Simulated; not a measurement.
# Cu4FeSi2S7, a composed functional: a self-consistent calculation at fixed positions

Program: an electronic-structure code (development build), plane waves with its own PAW datasets. The cell is a known structure type with other elements put in, then strained and with its atoms displaced. It was generated, and needn't be a real material.

## Input

Lengths are in Å, energies in eV and positions fractional. Keys for the starting density, mixing and convergence are left out.

```yaml
crystal:
  lattice:
    - [-0.038552, 5.240292, 0.031189]
    - [5.655332, -2.662376, 0.15241]
    - [0.970062, -0.057034, -8.113311]
  atoms:
    - { symbol: Cu, position: [0.851939, 0.282396, 0.06804] }
    - { symbol: Cu, position: [0.557686, 0.71135, 0.94273] }
    - { symbol: Cu, position: [0.409102, 0.417832, 0.363114] }
    - { symbol: Cu, position: [0.995188, 0.576944, 0.637697] }
    - { symbol: Fe, position: [0.722089, 0.000684, 0.507638] }
    - { symbol: Si, position: [0.166283, 0.853135, 0.212823] }
    - { symbol: Si, position: [0.30963, 0.150562, 0.787475] }
    - { symbol: S, position: [0.971395, 0.989968, 0.001492] }
    - { symbol: S, position: [0.524234, 0.136466, 0.286088] }
    - { symbol: S, position: [0.382117, 0.863681, 0.722359] }
    - { symbol: S, position: [0.230235, 0.575953, 0.148035] }
    - { symbol: S, position: [0.666099, 0.427402, 0.847043] }
    - { symbol: S, position: [0.819841, 0.717915, 0.417697] }
    - { symbol: S, position: [0.113489, 0.295397, 0.580411] }
kpoints:
  mp_grid: { grid: [4, 3, 3], shift: [0.5, 0.5, 0.5] }
magnetization:
  spin_polarized: false
scf:
  occupations: { method: methfessel_paxton, width: 0.1438 }
  lower_state_search: "off"
hamiltonian:
  pseudopotentials: { kind: paw }
  xc: { exchange: { slater: 0.63, rpw86: 0.37 }, correlation: pbe }
basis:
  ecutwfc: 420
```

## Result

- Free energy: -38088.5212 eV per cell, -2720.6087 eV per atom (its zero depends on the PAW datasets)
- Energy extrapolated to zero smearing: -38088.5172 eV per cell
- Valence electrons: 142
- k-points at the start of the run: 18
- Spin: not polarised

Electrons near each atom are the smooth valence density's integral over a sphere (radii in Å: Cu 1.40, Fe 1.40, Si 1.40, S 1.32). The spheres may overlap, only waves up to 11 Å⁻¹ are summed, and the values aren't ionic charges.

| Atom | Electrons |
|---|---|
| Cu 1 | 18.85 |
| Cu 2 | 18.91 |
| Cu 3 | 18.93 |
| Cu 4 | 18.98 |
| Fe 5 | 15.84 |
| Si 6 | 4.01 |
| Si 7 | 3.95 |
| S 8 | 5.50 |
| S 9 | 5.58 |
| S 10 | 5.59 |
| S 11 | 5.70 |
| S 12 | 5.63 |
| S 13 | 5.50 |
| S 14 | 5.57 |

Long-wave Fourier components of the smooth valence density, as its integral over the cell times exp(-iG·r), in electrons:

| h k l | d, Å | Re | Im |
|---|---|---|---|
| 0 0 1 | 8.138 | -3.56 | -0.31 |
| 0 1 0 | 5.616 | -20.6 | -0.28 |
| 0 1 1 | 4.827 | -20.8 | 1.26 |
| 1 -1 0 | 4.773 | -5.87 | 22.0 |
| 1 0 0 | 4.724 | -4.91 | 19.4 |
| 0 1 -1 | 4.441 | 20.0 | 1.05 |
| 1 -1 -1 | 4.208 | -8.11 | 21.2 |
| 1 0 1 | 4.133 | -8.30 | 19.9 |
| 0 0 2 | 4.069 | 25.9 | -2.51 |
| 1 0 -1 | 4.040 | -0.47 | -2.35 |
| 1 -1 1 | 4.032 | 0.28 | -2.59 |
| 0 1 2 | 3.444 | 4.08 | 0.77 |
| 1 -1 -2 | 3.175 | 5.57 | -16.5 |
| 0 1 -2 | 3.164 | 16.3 | 2.04 |

This state isn't known to be the ground state.
